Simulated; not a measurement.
# Hf, PBE: a self-consistent calculation at fixed positions

Program: an electronic-structure code (development build), plane waves with its own PAW datasets. The system is an isolated atom, molecule or cluster in a periodic box.

## Input

Lengths are in Å, energies in eV and positions fractional. Keys for the starting density, mixing and convergence are left out.

```yaml
crystal:
  lattice:
    - [8.83272, 0.0, 0.0]
    - [0.0, 8.83272, 0.0]
    - [0.0, 0.0, 8.83272]
  atoms:
    - { symbol: Hf, position: [0.5, 0.5, 0.5], spin: 2.0 }
kpoints:
  mp_grid: { grid: [1, 1, 1], shift: [0.0, 0.0, 0.0] }
magnetization:
  spin_polarized: true
scf:
  occupations: { method: fermi_dirac, width: 0.0554 }
hamiltonian:
  pseudopotentials: { kind: paw }
  xc: pbe
basis:
  ecutwfc: 420
```

## Result

- Free energy: -15715.0119 eV per cell, -15715.0119 eV per atom (its zero depends on the PAW datasets)
- Energy extrapolated to zero smearing: -15715.0089 eV per cell
- Valence electrons: 26
- k-points at the start of the run: 1
- Spin: collinear
- Total spin moment of the cell: about 2.0 μB

Electrons near each atom are the smooth valence density's integral over a sphere (radii in Å: Hf 1.40). The spheres may overlap, only waves up to 11 Å⁻¹ are summed, and the values aren't ionic charges. The spin moments are the program's own, from other spheres that don't overlap.

| Atom | Electrons | Spin moment, μB |
|---|---|---|
| Hf 1 | 23.68 | 2.00 |

Long-wave Fourier components of the smooth valence density, as its integral over the cell times exp(-iG·r), in electrons:

| h k l | d, Å | Re | Im |
|---|---|---|---|
| 0 0 1 | 8.833 | -24.4 | 0.00 |
| 0 1 0 | 8.833 | -24.4 | 0.00 |
| 1 0 0 | 8.833 | -24.4 | 0.00 |
| 0 1 1 | 6.246 | 23.1 | 0.00 |
| 0 1 -1 | 6.246 | 23.1 | 0.00 |
| 1 0 1 | 6.246 | 23.1 | 0.00 |
| 1 0 -1 | 6.246 | 23.1 | 0.00 |
| 1 1 0 | 6.246 | 23.1 | 0.00 |
| 1 -1 0 | 6.246 | 23.1 | 0.00 |
| 1 1 1 | 5.100 | -21.9 | 0.00 |
| 1 1 -1 | 5.100 | -21.9 | 0.00 |
| 1 -1 1 | 5.100 | -21.9 | 0.00 |
| 1 -1 -1 | 5.100 | -21.9 | 0.00 |
| 0 0 2 | 4.416 | 21.0 | 0.00 |

This state isn't known to be the ground state.
